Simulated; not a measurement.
# Yb2Au2, PBE: a self-consistent calculation at fixed positions

Program: an electronic-structure code (development build), plane waves with its own PAW datasets. The cell matches entry 1510320 of the Crystallography Open Database, at 1.044 times its volume per atom.

## Input

Lengths are in Å, energies in eV and positions fractional. Keys for the starting density, mixing and convergence are left out.

```yaml
crystal:
  lattice:
    - [3.63596067, 3.63596067, 0.0]
    - [3.63596067, -3.63596067, 0.0]
    - [0.0, 0.0, 3.63596067]
  atoms:
    - { symbol: Yb, position: [0.0, 0.5, 0.5] }
    - { symbol: Yb, position: [0.5, 0.0, 0.5] }
    - { symbol: Au, position: [0.0, 0.0, 0.0] }
    - { symbol: Au, position: [0.5, 0.5, 0.0] }
kpoints:
  mp_grid: { grid: [4, 4, 5], shift: [0.5, 0.5, 0.5] }
magnetization:
  spin_polarized: true
scf:
  occupations: { method: fermi_dirac }
hamiltonian:
  pseudopotentials: { kind: paw }
  xc: pbe
basis:
  ecutwfc: 420
```

## Result

- Free energy: -53892.1300 eV per cell, -13473.0325 eV per atom (its zero depends on the PAW datasets)
- Energy extrapolated to zero smearing: -53892.0138 eV per cell
- Valence electrons: 86
- k-points at the start of the run: 9
- Spin: collinear, with every site's spin moment under 0.01 μB

Electrons near each atom are the smooth valence density's integral over a sphere (radii in Å: Yb 1.40, Au 1.40). The spheres may overlap, only waves up to 11 Å⁻¹ are summed, and the values aren't ionic charges.

| Atom | Electrons |
|---|---|
| Yb 1 | 22.00 |
| Yb 2 | 22.00 |
| Au 3 | 17.84 |
| Au 4 | 17.84 |

Long-wave Fourier components of the smooth valence density, as its integral over the cell times exp(-iG·r), in electrons:

| h k l | d, Å | Re | Im |
|---|---|---|---|
| 1 1 0 | 3.636 | -9.13 | 0.00 |
| 0 0 1 | 3.636 | -9.13 | 0.00 |
| 1 -1 0 | 3.636 | -9.13 | 0.00 |
| 0 2 0 | 2.571 | 49.7 | 0.00 |
| 1 1 1 | 2.571 | 49.7 | 0.00 |
| 1 1 -1 | 2.571 | 49.7 | 0.00 |
| 1 -1 1 | 2.571 | 49.7 | 0.00 |
| 1 -1 -1 | 2.571 | 49.7 | 0.00 |
| 2 0 0 | 2.571 | 49.7 | 0.00 |
| 2 0 1 | 2.099 | -10.1 | 0.00 |
| 2 0 -1 | 2.099 | -10.1 | 0.00 |
| 0 2 1 | 2.099 | -10.1 | 0.00 |
| 0 2 -1 | 2.099 | -10.1 | 0.00 |
| 2 2 0 | 1.818 | 33.1 | 0.00 |

This state isn't known to be the ground state.
